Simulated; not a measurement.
# HoNi2Sn, PBE: a self-consistent calculation at fixed positions

Program: an electronic-structure code (development build), plane waves with its own PAW datasets. The cell is a known structure type with other elements put in, at an estimated volume. It was generated, and needn't be a real material.

## Input

Lengths are in Å, energies in eV and positions fractional. Keys for the starting density, mixing and convergence are left out.

```yaml
crystal:
  lattice:
    - [0.0, 3.29121358, 3.29121358]
    - [3.29121358, 0.0, 3.29121358]
    - [3.29121358, 3.29121358, 0.0]
  atoms:
    - { symbol: Ho, position: [0.0, 0.0, 0.0], spin: 4, spin_axis: [0.70711, 0.70711, 0.0] }
    - { symbol: Ni, position: [0.25, 0.25, 0.25], spin: -2, spin_axis: [0.70711, 0.70711, 0.0] }
    - { symbol: Ni, position: [0.75, 0.75, 0.75], spin: 2, spin_axis: [0.70711, 0.70711, 0.0] }
    - { symbol: Sn, position: [0.5, 0.5, 0.5] }
kpoints:
  mp_grid: { grid: [5, 5, 5], shift: [0.0, 0.0, 0.0] }
magnetization:
  noncollinear: true
  spin_orbit: false
scf:
  occupations: { method: fermi_dirac }
hamiltonian:
  pseudopotentials: { kind: paw }
  xc: pbe
basis:
  ecutwfc: 420
```

## Result

- Free energy: -29024.5843 eV per cell, -7256.1461 eV per atom (its zero depends on the PAW datasets)
- Energy extrapolated to zero smearing: -29024.5037 eV per cell
- Valence electrons: 71
- k-points at the start of the run: 125 (the crystal's symmetry wasn't imposed)
- Spin: spinor wavefunctions
- Total spin moment of the cell: about (2.7, 2.7, 0.0) μB

Electrons near each atom are the smooth valence density's integral over a sphere (radii in Å: Ho 1.40, Ni 1.38, Sn 1.40). The spheres may overlap, only waves up to 11 Å⁻¹ are summed, and the values aren't ionic charges. The spin moments are the program's own, under a smooth weight round each atom that overlaps its neighbours', so an atom can show some of a neighbour's spin and they needn't add up to the total.

| Atom | Electrons | Spin moment (x, y, z), μB |
|---|---|---|
| Ho 1 | 18.92 | 2.53, 2.53, 0.00 |
| Ni 2 | 17.49 | 0.05, 0.05, 0.00 |
| Ni 3 | 17.49 | 0.05, 0.05, 0.00 |
| Sn 4 | 12.23 | 0.00, 0.00, 0.00 |

Long-wave Fourier components of the smooth valence density, as its integral over the cell times exp(-iG·r), in electrons:

| h k l | d, Å | Re | Im |
|---|---|---|---|
| 1 1 1 | 3.800 | 5.80 | 0.00 |
| 0 0 1 | 3.800 | 5.80 | 0.00 |
| 0 1 0 | 3.800 | 5.80 | 0.00 |
| 1 0 0 | 3.800 | 5.80 | 0.00 |
| 0 1 1 | 3.291 | -5.33 | 0.00 |
| 1 0 1 | 3.291 | -5.33 | 0.00 |
| 1 1 0 | 3.291 | -5.33 | 0.00 |
| 1 1 2 | 2.327 | 40.7 | 0.00 |
| 1 2 1 | 2.327 | 40.7 | 0.00 |
| 1 -1 0 | 2.327 | 40.7 | 0.00 |
| 2 1 1 | 2.327 | 40.7 | 0.00 |
| 0 1 -1 | 2.327 | 40.7 | 0.00 |
| 1 0 -1 | 2.327 | 40.7 | 0.00 |
| 1 2 2 | 1.985 | 4.09 | 0.00 |

A later search on this cell and these settings reached a state 3.2 meV per atom lower, so the state above isn't the ground state. An open f shell has many self-consistent states, and a run often ends in a higher one.
